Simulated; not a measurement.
# Cs2TiKSb6, PBE: a self-consistent calculation at fixed positions

Program: an electronic-structure code (development build), plane waves with its own PAW datasets. The cell is a known structure type with other elements put in, at an estimated volume. It was generated, and needn't be a real material.

## Input

Lengths are in Å, energies in eV and positions fractional. Keys for the starting density, mixing and convergence are left out.

```yaml
crystal:
  lattice:
    - [0.0, 5.275226, 5.275226]
    - [5.275226, 0.0, 5.275226]
    - [5.275226, 5.275226, 0.0]
  atoms:
    - { symbol: Cs, position: [0.25, 0.25, 0.25] }
    - { symbol: Cs, position: [0.75, 0.75, 0.75] }
    - { symbol: Ti, position: [0.0, 0.0, 0.0] }
    - { symbol: K, position: [0.5, 0.5, 0.5] }
    - { symbol: Sb, position: [0.784, 0.216, 0.216] }
    - { symbol: Sb, position: [0.216, 0.784, 0.216] }
    - { symbol: Sb, position: [0.216, 0.784, 0.784] }
    - { symbol: Sb, position: [0.784, 0.216, 0.784] }
    - { symbol: Sb, position: [0.216, 0.216, 0.784] }
    - { symbol: Sb, position: [0.784, 0.784, 0.216] }
kpoints:
  mp_grid: { grid: [3, 3, 3], shift: [0.0, 0.0, 0.0] }
magnetization:
  spin_polarized: false
scf:
  occupations: { method: fermi_dirac, width: 0.0665 }
  lower_state_search: "off"
hamiltonian:
  pseudopotentials: { kind: paw }
  xc: pbe
basis:
  ecutwfc: 420
```

## Result

- Free energy: -54279.1659 eV per cell, -5427.9166 eV per atom (its zero depends on the PAW datasets)
- Energy extrapolated to zero smearing: -54279.0947 eV per cell
- Valence electrons: 129
- k-points at the start of the run: 4
- Spin: not polarised

Electrons near each atom are the smooth valence density's integral over a sphere (radii in Å: Cs 1.40, Ti 1.40, K 1.40, Sb 1.40). The spheres may overlap, only waves up to 11 Å⁻¹ are summed, and the values aren't ionic charges.

| Atom | Electrons |
|---|---|
| Cs 1 | 6.73 |
| Cs 2 | 6.73 |
| Ti 3 | 12.90 |
| K 4 | 8.09 |
| Sb 5 | 13.30 |
| Sb 6 | 13.30 |
| Sb 7 | 13.30 |
| Sb 8 | 13.30 |
| Sb 9 | 13.30 |
| Sb 10 | 13.30 |

Long-wave Fourier components of the smooth valence density, as its integral over the cell times exp(-iG·r), in electrons:

| h k l | d, Å | Re | Im |
|---|---|---|---|
| 0 1 0 | 6.091 | 19.4 | 0.00 |
| 1 0 0 | 6.091 | 19.4 | 0.00 |
| 1 1 1 | 6.091 | 19.4 | 0.00 |
| 0 0 1 | 6.091 | 19.4 | 0.00 |
| 0 1 1 | 5.275 | 32.1 | 0.00 |
| 1 0 1 | 5.275 | 32.1 | 0.00 |
| 1 1 0 | 5.275 | 32.1 | 0.00 |
| 1 -1 0 | 3.730 | 6.18 | 0.00 |
| 1 2 1 | 3.730 | 6.18 | 0.00 |
| 2 1 1 | 3.730 | 6.18 | 0.00 |
| 0 1 -1 | 3.730 | 6.18 | 0.00 |
| 1 0 -1 | 3.730 | 6.18 | 0.00 |
| 1 1 2 | 3.730 | 6.18 | 0.00 |
| 0 2 1 | 3.181 | -0.68 | 0.00 |

This state isn't known to be the ground state.
